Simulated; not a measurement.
# GeAs2Se6K2, r2SCAN: a self-consistent calculation at fixed positions

Program: an electronic-structure code (development build), plane waves with its own PAW datasets. The cell is a known structure type with other elements put in, then strained and with its atoms displaced. It was generated, and needn't be a real material.

## Input

Lengths are in Å, energies in eV and positions fractional. Keys for the starting density, mixing and convergence are left out.

```yaml
crystal:
  lattice:
    - [3.278221, 6.031973, -0.166102]
    - [-3.237447, 6.008432, -0.108676]
    - [-0.061589, -0.170145, 7.36826]
  atoms:
    - { symbol: Ge, position: [0.978856, 0.992317, 0.994439] }
    - { symbol: As, position: [0.340103, 0.31003, 0.059967] }
    - { symbol: As, position: [0.668518, 0.671003, 0.926868] }
    - { symbol: Se, position: [0.142177, 0.202249, 0.224696] }
    - { symbol: Se, position: [0.664875, 0.1156, 0.229193] }
    - { symbol: Se, position: [0.212665, 0.657303, 0.228507] }
    - { symbol: Se, position: [0.915258, 0.76256, 0.782124] }
    - { symbol: Se, position: [0.326299, 0.877324, 0.775094] }
    - { symbol: Se, position: [0.789202, 0.333688, 0.773315] }
    - { symbol: K, position: [0.354373, 0.30532, 0.599143] }
    - { symbol: K, position: [0.660504, 0.658703, 0.390578] }
kpoints:
  mp_grid: { grid: [3, 3, 3], shift: [0.5, 0.5, 0.5] }
magnetization:
  spin_polarized: false
scf:
  occupations: { method: methfessel_paxton, width: 0.03 }
  lower_state_search: "off"
hamiltonian:
  pseudopotentials: { kind: paw }
  xc: r2scan
basis:
  ecutwfc: 500
```

## Result

- Free energy: -49991.0158 eV per cell, -4544.6378 eV per atom (its zero depends on the PAW datasets)
- Energy extrapolated to zero smearing: -49991.0158 eV per cell
- Valence electrons: 158
- k-points at the start of the run: 14
- Spin: not polarised

Electrons near each atom are the smooth valence density's integral over a sphere (radii in Å: Ge 1.40, As 1.40, Se 1.40, K 1.40). The spheres may overlap, only waves up to 11 Å⁻¹ are summed, and the values aren't ionic charges.

| Atom | Electrons |
|---|---|
| Ge 1 | 12.88 |
| As 2 | 14.34 |
| As 3 | 14.31 |
| Se 4 | 15.11 |
| Se 5 | 15.21 |
| Se 6 | 15.08 |
| Se 7 | 15.11 |
| Se 8 | 15.18 |
| Se 9 | 15.16 |
| K 10 | 7.84 |
| K 11 | 7.83 |

Long-wave Fourier components of the smooth valence density, as its integral over the cell times exp(-iG·r), in electrons:

| h k l | d, Å | Re | Im |
|---|---|---|---|
| 0 0 1 | 7.362 | 39.4 | 0.82 |
| 1 1 0 | 6.015 | 2.85 | 3.02 |
| 1 0 0 | 5.744 | 4.41 | -2.00 |
| 0 1 0 | 5.713 | 5.86 | -0.16 |
| 1 1 -1 | 4.766 | -17.9 | -0.79 |
| 1 0 -1 | 4.612 | 30.0 | -2.91 |
| 1 1 1 | 4.557 | 27.7 | 5.57 |
| 0 1 -1 | 4.529 | 31.0 | 3.32 |
| 0 1 1 | 4.499 | -14.4 | -1.03 |
| 1 0 1 | 4.450 | -12.6 | 4.66 |
| 0 0 2 | 3.681 | -41.4 | 4.00 |
| 2 1 0 | 3.425 | 18.2 | 7.63 |
| 1 2 0 | 3.405 | 16.3 | 5.59 |
| 1 -1 0 | 3.257 | 14.8 | -7.16 |

This state isn't known to be the ground state.
